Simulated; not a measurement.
# Pb2Mn4Gd4, PBE +U: a self-consistent calculation at fixed positions

Program: an electronic-structure code (development build), plane waves with its own PAW datasets. The cell is a known structure type with other elements put in, at an estimated volume. It was generated, and needn't be a real material.

## Input

Lengths are in Å, energies in eV and positions fractional. Keys for the starting density, mixing and convergence are left out.

```yaml
crystal:
  lattice:
    - [7.69803073, 0.0, 0.0]
    - [0.0, 7.69803073, 0.0]
    - [0.0, 0.0, 3.6801276]
  atoms:
    - { symbol: Pb, position: [0.0, 0.0, 0.0] }
    - { symbol: Pb, position: [0.5, 0.5, 0.0] }
    - { symbol: Mn, position: [0.3762, 0.8762, 0.0], spin: 4.5 }
    - { symbol: Mn, position: [0.1238, 0.3762, 0.0], spin: -4.5 }
    - { symbol: Mn, position: [0.6238, 0.1238, 0.0], spin: 4.5 }
    - { symbol: Mn, position: [0.8762, 0.6238, 0.0], spin: -4.5 }
    - { symbol: Gd, position: [0.1746, 0.6746, 0.5], spin: 7.0 }
    - { symbol: Gd, position: [0.3254, 0.1746, 0.5], spin: -7.0 }
    - { symbol: Gd, position: [0.8254, 0.3254, 0.5], spin: 7.0 }
    - { symbol: Gd, position: [0.6746, 0.8254, 0.5], spin: -7.0 }
kpoints:
  mp_grid: { grid: [3, 3, 5], shift: [0.0, 0.0, 0.5] }
magnetization:
  spin_polarized: true
scf:
  occupations: { method: fermi_dirac, width: 0.0174 }
hamiltonian:
  pseudopotentials: { kind: paw }
  xc: pbe
  hubbard:
    projectors: all-electron-ortho-atomic
    sites:
      - { species: Gd, l: f, u_eff: 2.05 }
      - { species: Mn, l: d, u_eff: 6.41 }
basis:
  ecutwfc: 420
```

## Result

- Free energy: -76726.9179 eV per cell, -7672.6918 eV per atom (its zero depends on the PAW datasets)
- Energy extrapolated to zero smearing: -76726.9130 eV per cell
- Valence electrons: 160
- k-points at the start of the run: 12
- Spin: collinear
- Total spin moment of the cell: about -12.7 μB

Electrons near each atom are the smooth valence density's integral over a sphere (radii in Å: Pb 1.40, Mn 1.40, Gd 1.40). The spheres may overlap, only waves up to 11 Å⁻¹ are summed, and the values aren't ionic charges. The spin moments are the program's own, from other spheres that don't overlap.

| Atom | Electrons | Spin moment, μB |
|---|---|---|
| Pb 1 | 12.18 | -0.01 |
| Pb 2 | 12.18 | -0.01 |
| Mn 3 | 14.20 | 4.33 |
| Mn 4 | 14.20 | 4.33 |
| Mn 5 | 14.20 | 4.33 |
| Mn 6 | 14.20 | 4.33 |
| Gd 7 | 15.90 | -7.24 |
| Gd 8 | 15.90 | -7.24 |
| Gd 9 | 15.90 | -7.24 |
| Gd 10 | 15.90 | -7.24 |

Long-wave Fourier components of the smooth valence density, as its integral over the cell times exp(-iG·r), in electrons:

| h k l | d, Å | Re | Im |
|---|---|---|---|
| 1 1 0 | 5.443 | -16.5 | 0.00 |
| 1 -1 0 | 5.443 | -16.5 | 0.00 |
| 0 2 0 | 3.849 | -9.67 | 0.00 |
| 2 0 0 | 3.849 | -9.67 | 0.00 |
| 0 0 1 | 3.680 | 15.3 | 0.00 |
| 1 2 0 | 3.443 | -2.33 | 0.00 |
| 1 -2 0 | 3.443 | 2.33 | 0.00 |
| 2 1 0 | 3.443 | 2.33 | 0.00 |
| 2 -1 0 | 3.443 | -2.33 | 0.00 |
| 1 1 1 | 3.049 | 2.95 | 0.00 |
| 1 1 -1 | 3.049 | 2.95 | 0.00 |
| 1 -1 1 | 3.049 | 2.95 | 0.00 |
| 1 -1 -1 | 3.049 | 2.95 | 0.00 |
| 2 2 0 | 2.722 | 26.5 | 0.00 |

This state isn't known to be the ground state.
